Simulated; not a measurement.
# TiCl2, HSE06: a self-consistent calculation at fixed positions

Program: an electronic-structure code (development build), plane waves with its own PAW datasets. The cell is a known structure type with other elements put in, at an estimated volume. It was generated, and needn't be a real material.

## Input

Lengths are in Å, energies in eV and positions fractional. Keys for the starting density, mixing and convergence are left out.

```yaml
crystal:
  lattice:
    - [6.027867, 0.0, 0.0]
    - [-1.153074, 3.545644, 0.0]
    - [0.0, -1.960315, 3.17149]
  atoms:
    - { symbol: Ti, position: [0.0, 0.0, 0.0], spin: 1.0 }
    - { symbol: Cl, position: [0.75, 0.5, 0.25] }
    - { symbol: Cl, position: [0.25, 0.5, 0.75] }
kpoints:
  mp_grid: { grid: [2, 4, 3], shift: [0, 0, 0] }
magnetization:
  spin_polarized: true
scf:
  occupations: { method: fermi_dirac, width: 0.011 }
hamiltonian:
  pseudopotentials: { kind: paw }
  xc: hse06
basis:
  ecutwfc: 420
```

## Result

The hybrid ran on the mesh above. Its free energy and density were then corrected to a 3×6×6 mesh, by adding the change that a PBE run showed between the two meshes.

- Free energy: -4664.5391 eV per cell, -1554.8464 eV per atom (its zero depends on the PAW datasets)
- Valence electrons: 26
- Spin: collinear
- Total spin moment of the cell: about 2.0 μB

Electrons near each atom are the smooth valence density's integral over a sphere (radii in Å: Ti 1.40, Cl 1.28). The spheres may overlap, only waves up to 11 Å⁻¹ are summed, and the values aren't ionic charges. The spin moments are the program's own, from other spheres that don't overlap.

| Atom | Electrons | Spin moment, μB |
|---|---|---|
| Ti 1 | 10.70 | 1.58 |
| Cl 2 | 6.29 | 0.01 |
| Cl 3 | 6.29 | 0.01 |

Long-wave Fourier components of the smooth valence density, as its integral over the cell times exp(-iG·r), in electrons:

| h k l | d, Å | Re | Im |
|---|---|---|---|
| 1 0 0 | 5.630 | 10.0 | 0.00 |
| 1 -1 0 | 3.171 | 7.54 | 0.00 |
| 0 1 -1 | 3.171 | 7.56 | 0.00 |
| 0 0 1 | 3.171 | 7.55 | 0.00 |
| 0 1 0 | 3.016 | 0.23 | 0.00 |
| 1 -1 1 | 3.016 | 0.24 | 0.00 |
| 1 0 -1 | 3.016 | 0.23 | 0.00 |
| 2 0 0 | 2.815 | 0.68 | 0.00 |
| 2 -1 0 | 2.565 | 11.8 | 0.00 |
| 1 1 -1 | 2.565 | 11.9 | 0.00 |
| 1 0 1 | 2.565 | 11.9 | 0.00 |
| 1 1 0 | 2.334 | 5.86 | 0.00 |
| 2 -1 1 | 2.334 | 5.86 | 0.00 |
| 2 0 -1 | 2.334 | 5.85 | 0.00 |

This state isn't known to be the ground state.
